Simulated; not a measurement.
# Pd4Er2Si4, r2SCAN: a self-consistent calculation at fixed positions

Program: an electronic-structure code (development build), plane waves with its own PAW datasets. The cell is a slab in vacuum. It was generated, and needn't be a real material.

## Input

Lengths are in Å, energies in eV and positions fractional. Keys for the starting density, mixing and convergence are left out.

```yaml
crystal:
  lattice:
    - [4.066588, 0.0, 0.0]
    - [2.032004, -5.269624, 0.0]
    - [0.0, 0.0, 23.73345268]
  atoms:
    - { symbol: Pd, position: [0.651143, 0.659793, 0.42334188] }
    - { symbol: Pd, position: [0.522747, 0.963273, 0.59777929] }
    - { symbol: Pd, position: [0.262577, 0.519062, 0.35814427] }
    - { symbol: Pd, position: [0.080769, 0.811423, 0.49940147] }
    - { symbol: Er, position: [0.973004, 0.090914, 0.38845667] }
    - { symbol: Er, position: [0.802443, 0.424303, 0.54310838] }
    - { symbol: Si, position: [0.21175, 0.413708, 0.44701482] }
    - { symbol: Si, position: [0.135961, 0.74769, 0.61136498] }
    - { symbol: Si, position: [0.461133, 0.090411, 0.48330467] }
    - { symbol: Si, position: [0.355156, 0.331795, 0.64185573] }
kpoints:
  mp_grid: { grid: [5, 4, 1], shift: [0.5, 0.0, 0.0] }
magnetization:
  spin_polarized: false
scf:
  occupations: { method: gaussian, width: 0.2197 }
  lower_state_search: standard
hamiltonian:
  pseudopotentials: { kind: paw }
  xc: r2scan
efield:
  axis: 3
  dipole_correction: true
basis:
  ecutwfc: 500
```

## Result

- Free energy: -54693.9774 eV per cell, -5469.3977 eV per atom (its zero depends on the PAW datasets)
- Energy extrapolated to zero smearing: -54693.6199 eV per cell
- Valence electrons: 132
- k-points at the start of the run: 11
- Spin: not polarised

Electrons near each atom are the smooth valence density's integral over a sphere (radii in Å: Pd 1.40, Er 1.40, Si 1.40). The spheres may overlap, only waves up to 11 Å⁻¹ are summed, and the values aren't ionic charges.

| Atom | Electrons |
|---|---|
| Pd 1 | 17.57 |
| Pd 2 | 17.59 |
| Pd 3 | 17.44 |
| Pd 4 | 17.51 |
| Er 5 | 19.98 |
| Er 6 | 19.99 |
| Si 7 | 4.43 |
| Si 8 | 3.52 |
| Si 9 | 3.87 |
| Si 10 | 3.34 |

Long-wave Fourier components of the smooth valence density, as the integral over the cell of the density times exp(-iG·r), in electrons:

| h k l | d, Å | Re | Im |
|---|---|---|---|
| 0 0 1 | 23.733 | -110 | -16.3 |
| 0 0 2 | 11.867 | 57.8 | 20.9 |
| 0 0 3 | 7.911 | -3.49 | -10.6 |
| 0 0 4 | 5.933 | -27.7 | -7.68 |
| 0 1 0 | 5.270 | -5.26 | 11.7 |
| 0 1 1 | 5.144 | 4.48 | -2.33 |
| 0 1 -1 | 5.144 | 3.01 | -21.2 |
| 0 1 2 | 4.816 | -3.74 | 0.20 |
| 0 1 -2 | 4.816 | 0.68 | 23.0 |
| 0 0 5 | 4.747 | 29.0 | 22.4 |
| 0 1 3 | 4.386 | 7.96 | -6.31 |
| 0 1 -3 | 4.386 | -2.29 | -14.7 |
| 0 0 6 | 3.956 | -11.6 | -25.7 |
| 0 1 4 | 3.940 | -17.9 | 15.3 |

This state isn't known to be the ground state. Spin polarisation was switched off, and a magnetic state may lie much lower.
